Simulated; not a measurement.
# C4K4, r2SCAN: a self-consistent calculation at fixed positions

Program: an electronic-structure code (development build), plane waves with its own PAW datasets. The cell is strained, with displaced atoms. It was generated, and needn't be a real material.

## Input

Lengths are in Å, energies in eV and positions fractional. Keys for the starting density, mixing and convergence are left out.

```yaml
crystal:
  lattice:
    - [3.682528, 6.752003, -0.014524]
    - [3.914397, -2.378119, -0.029425]
    - [1.086744, 2.242979, -7.48824]
  atoms:
    - { symbol: C, position: [0.234181, 0.430175, 0.738444] }
    - { symbol: C, position: [0.731515, 0.005319, 0.715479] }
    - { symbol: C, position: [0.272881, 0.97109, 0.282308] }
    - { symbol: C, position: [0.692291, 0.532048, 0.308895] }
    - { symbol: K, position: [0.995901, 0.962047, 0.015921] }
    - { symbol: K, position: [0.538271, 0.494333, 0.032582] }
    - { symbol: K, position: [0.998168, 0.501947, 0.518395] }
    - { symbol: K, position: [0.486715, 0.950064, 0.492542] }
kpoints:
  mp_grid: { grid: [3, 4, 3], shift: [0.0, 0.5, 0.5] }
magnetization:
  spin_polarized: false
scf:
  occupations: { method: methfessel_paxton, width: 0.0197 }
  lower_state_search: "off"
hamiltonian:
  pseudopotentials: { kind: paw }
  xc: r2scan
basis:
  ecutwfc: 500
```

## Result

- Free energy: -7152.1940 eV per cell, -894.0242 eV per atom (its zero depends on the PAW datasets)
- Energy extrapolated to zero smearing: -7152.1935 eV per cell
- Valence electrons: 52
- k-points at the start of the run: 18
- Spin: not polarised

Electrons near each atom are the smooth valence density's integral over a sphere (radii in Å: C 1.06, K 1.40). The spheres may overlap, only waves up to 11 Å⁻¹ are summed, and the values aren't ionic charges.

| Atom | Electrons |
|---|---|
| C 1 | 3.01 |
| C 2 | 3.01 |
| C 3 | 3.04 |
| C 4 | 3.06 |
| K 5 | 7.80 |
| K 6 | 7.82 |
| K 7 | 7.83 |
| K 8 | 7.89 |

Long-wave Fourier components of the smooth valence density, as its integral over the cell times exp(-iG·r), in electrons:

| h k l | d, Å | Re | Im |
|---|---|---|---|
| 0 0 1 | 7.484 | -3.50 | -1.62 |
| 1 0 0 | 7.287 | -1.78 | 1.29 |
| 1 0 1 | 6.315 | 1.06 | 5.10 |
| 0 1 0 | 4.575 | -0.18 | 3.20 |
| 1 0 -1 | 4.551 | 0.77 | -1.95 |
| 1 -1 0 | 3.949 | 0.97 | -1.33 |
| 0 1 -1 | 3.920 | -2.39 | -0.70 |
| 0 1 1 | 3.887 | 2.79 | -1.19 |
| 1 0 2 | 3.863 | 2.35 | 0.37 |
| 1 1 0 | 3.805 | -1.02 | -2.39 |
| 1 -1 1 | 3.784 | 12.4 | -5.67 |
| 2 0 1 | 3.781 | 1.15 | -4.89 |
| 0 0 2 | 3.742 | 13.2 | -2.93 |
| 2 0 0 | 3.644 | 12.8 | -3.51 |

This state isn't known to be the ground state.
